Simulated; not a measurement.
# Sc2Rh2, r2SCAN: a self-consistent calculation at fixed positions

Program: an electronic-structure code (development build), plane waves with its own PAW datasets. The cell is strained, with displaced atoms. It was generated, and needn't be a real material.

## Input

Lengths are in Å, energies in eV and positions fractional. Keys for the starting density, mixing and convergence are left out.

```yaml
crystal:
  lattice:
    - [3.178543, 0.011453, -3.199388]
    - [0.012519, 3.176057, 0.001067]
    - [3.19416, 0.013586, 3.215005]
  atoms:
    - { symbol: Sc, position: [0.980896, 0.483303, 0.474615] }
    - { symbol: Sc, position: [0.505665, 0.527147, 0.018154] }
    - { symbol: Rh, position: [0.992804, 0.013725, 0.997663] }
    - { symbol: Rh, position: [0.503065, 0.979506, 0.495788] }
kpoints:
  mp_grid: { grid: [4, 6, 4], shift: [0.5, 0.0, 0.5] }
magnetization:
  spin_polarized: false
scf:
  occupations: { method: fermi_dirac }
  lower_state_search: "off"
hamiltonian:
  pseudopotentials: { kind: paw }
  xc: r2scan
basis:
  ecutwfc: 500
```

## Result

- Free energy: -17115.7453 eV per cell, -4278.9363 eV per atom (its zero depends on the PAW datasets)
- Energy extrapolated to zero smearing: -17115.7047 eV per cell
- Valence electrons: 56
- k-points at the start of the run: 48
- Spin: not polarised

Electrons near each atom are the smooth valence density's integral over a sphere (radii in Å: Sc 1.40, Rh 1.40). The spheres may overlap, only waves up to 11 Å⁻¹ are summed, and the values aren't ionic charges.

| Atom | Electrons |
|---|---|
| Sc 1 | 9.79 |
| Sc 2 | 9.79 |
| Rh 3 | 16.38 |
| Rh 4 | 16.39 |

Long-wave Fourier components of the smooth valence density, as the integral over the cell of the density times exp(-iG·r), in electrons:

| h k l | d, Å | Re | Im |
|---|---|---|---|
| 0 0 1 | 4.532 | 0.05 | -2.46 |
| 1 0 0 | 4.510 | -0.07 | 2.20 |
| 1 0 -1 | 3.207 | 9.36 | -0.44 |
| 1 0 1 | 3.186 | 9.62 | -0.09 |
| 0 1 0 | 3.176 | 9.27 | 0.92 |
| 0 1 1 | 2.608 | 0.12 | 0.86 |
| 1 1 0 | 2.603 | 0.07 | -3.79 |
| 0 1 -1 | 2.594 | 0.00 | -1.87 |
| 1 -1 0 | 2.590 | -0.03 | 3.28 |
| 0 0 2 | 2.266 | 25.0 | 1.07 |
| 1 1 1 | 2.258 | 24.6 | 1.15 |
| 1 -1 -1 | 2.257 | 24.9 | 0.03 |
| 1 1 -1 | 2.256 | 25.2 | 0.09 |
| 2 0 0 | 2.255 | 25.0 | 1.19 |

This state isn't known to be the ground state.
